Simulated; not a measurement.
# Cr2F11CMg2, PBE: a self-consistent calculation at fixed positions

Program: an electronic-structure code (development build), plane waves with its own PAW datasets. The cell is a crystal's, with a point defect. It was generated, and needn't be a real material.

## Input

Lengths are in Å, energies in eV and positions fractional. Keys for the starting density, mixing and convergence are left out.

```yaml
crystal:
  lattice:
    - [7.683802, 4.160006, 0.0915]
    - [-2.70207, 4.403883, 0.084388]
    - [0.073461, -2.809653, 4.360356]
  atoms:
    - { symbol: Cr, position: [0.984274, 0.001099, 0.987413] }
    - { symbol: Cr, position: [0.512273, 0.484877, 0.02787] }
    - { symbol: F, position: [0.112721, 0.780758, 0.754648] }
    - { symbol: F, position: [0.620587, 0.281542, 0.759727] }
    - { symbol: F, position: [0.437752, 0.649473, 0.744924] }
    - { symbol: F, position: [0.923643, 0.179455, 0.785205] }
    - { symbol: F, position: [0.324814, 0.218914, 0.753836] }
    - { symbol: C, position: [0.807214, 0.661567, 0.781592] }
    - { symbol: F, position: [0.371553, 0.685284, 0.203724] }
    - { symbol: F, position: [0.891386, 0.245702, 0.242518] }
    - { symbol: F, position: [0.083158, 0.853745, 0.307225] }
    - { symbol: F, position: [0.573497, 0.284549, 0.206108] }
    - { symbol: F, position: [0.188564, 0.293261, 0.230846] }
    - { symbol: F, position: [0.684556, 0.855258, 0.259048] }
    - { symbol: Mg, position: [0.258098, 0.771258, 0.50402] }
    - { symbol: Mg, position: [0.741928, 0.253085, 0.520662] }
kpoints:
  mp_grid: { grid: [2, 4, 4], shift: [0.0, 0.5, 0.5] }
magnetization:
  spin_polarized: false
scf:
  occupations: { method: fermi_dirac }
  lower_state_search: "off"
hamiltonian:
  pseudopotentials: { kind: paw }
  xc: pbe
basis:
  ecutwfc: 420
```

## Result

- Free energy: -19748.0625 eV per cell, -1234.2539 eV per atom (its zero depends on the PAW datasets)
- Energy extrapolated to zero smearing: -19747.7792 eV per cell
- Valence electrons: 129
- k-points at the start of the run: 16
- Spin: not polarised

Electrons near each atom are the smooth valence density's integral over a sphere (radii in Å: Cr 1.40, F 0.96, C 1.06, Mg 1.40). The spheres may overlap, only waves up to 11 Å⁻¹ are summed, and the values aren't ionic charges.

| Atom | Electrons |
|---|---|
| Cr 1 | 14.92 |
| Cr 2 | 14.98 |
| F 3 | 6.70 |
| F 4 | 6.78 |
| F 5 | 6.69 |
| F 6 | 6.77 |
| F 7 | 6.70 |
| C 8 | 3.39 |
| F 9 | 6.74 |
| F 10 | 6.74 |
| F 11 | 6.72 |
| F 12 | 6.77 |
| F 13 | 6.68 |
| F 14 | 6.72 |
| Mg 15 | 9.89 |
| Mg 16 | 10.67 |

Long-wave Fourier components of the smooth valence density, as its integral over the cell times exp(-iG·r), in electrons:

| h k l | d, Å | Re | Im |
|---|---|---|---|
| 1 0 0 | 8.341 | -2.44 | -0.72 |
| 0 1 0 | 4.520 | 1.85 | -8.03 |
| 1 0 -1 | 4.485 | -2.22 | 2.58 |
| 0 0 1 | 4.415 | 10.2 | -2.27 |
| 0 1 -1 | 4.389 | -4.79 | -4.32 |
| 1 -1 0 | 4.327 | 8.37 | 1.12 |
| 2 0 0 | 4.170 | 7.86 | -2.38 |
| 1 1 -1 | 4.074 | 7.34 | -3.49 |
| 1 -1 1 | 3.719 | 46.2 | 1.49 |
| 1 1 0 | 3.695 | 53.3 | 2.77 |
| 2 0 -1 | 3.606 | 44.9 | 1.40 |
| 1 0 1 | 3.500 | -0.86 | 2.88 |
| 2 -1 0 | 3.398 | -3.21 | -2.74 |
| 2 1 -1 | 3.205 | 8.55 | -4.79 |

This state isn't known to be the ground state.
